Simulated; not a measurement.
# O2B, PBE: a self-consistent calculation at fixed positions

Program: an electronic-structure code (development build), plane waves with its own PAW datasets. The cell is a known structure type with other elements put in, then strained and with its atoms displaced. It was generated, and needn't be a real material.

## Input

Lengths are in Å, energies in eV and positions fractional. Keys for the starting density, mixing and convergence are left out.

```yaml
crystal:
  lattice:
    - [0.016768, 2.104837, 2.103593]
    - [2.09585, 0.034881, 2.08548]
    - [2.11369, 2.104564, 0.017041]
  atoms:
    - { symbol: O, position: [0.251858, 0.281066, 0.25309] }
    - { symbol: O, position: [0.753788, 0.757879, 0.722329] }
    - { symbol: B, position: [0.997288, 0.974438, 0.958638] }
kpoints:
  mp_grid: { grid: [7, 7, 7], shift: [0.5, 0.0, 0.5] }
magnetization:
  spin_polarized: false
scf:
  occupations: { method: fermi_dirac, width: 0.1098 }
  lower_state_search: "off"
hamiltonian:
  pseudopotentials: { kind: paw }
  xc: pbe
basis:
  ecutwfc: 420
```

## Result

- Free energy: -1284.6554 eV per cell, -428.2185 eV per atom (its zero depends on the PAW datasets)
- Energy extrapolated to zero smearing: -1284.6316 eV per cell
- Valence electrons: 15
- k-points at the start of the run: 172
- Spin: not polarised

Electrons near each atom are the smooth valence density's integral over a sphere (radii in Å: O 0.95, B 1.15). The spheres may overlap, only waves up to 11 Å⁻¹ are summed, and the values aren't ionic charges.

| Atom | Electrons |
|---|---|
| O 1 | 5.76 |
| O 2 | 5.74 |
| B 3 | 3.27 |

Long-wave Fourier components of the smooth valence density, as its integral over the cell times exp(-iG·r), in electrons:

| h k l | d, Å | Re | Im |
|---|---|---|---|
| 1 1 1 | 2.440 | 1.88 | 0.25 |
| 1 0 0 | 2.414 | 0.78 | 0.01 |
| 0 0 1 | 2.413 | 0.00 | 0.13 |
| 0 1 0 | 2.386 | 0.18 | 0.18 |
| 0 1 1 | 2.096 | -5.92 | 0.51 |
| 1 0 1 | 2.087 | -5.92 | -0.24 |
| 1 1 0 | 2.086 | -5.87 | 1.00 |
| 1 1 2 | 1.491 | 3.51 | 0.12 |
| 2 1 1 | 1.488 | 3.57 | -0.23 |
| 1 0 -1 | 1.479 | 3.55 | -0.36 |
| 1 2 1 | 1.478 | 3.40 | -0.56 |
| 1 -1 0 | 1.467 | 3.47 | 0.34 |
| 0 1 -1 | 1.463 | 3.39 | -0.68 |
| 1 2 2 | 1.270 | -0.89 | 0.07 |

This state isn't known to be the ground state.
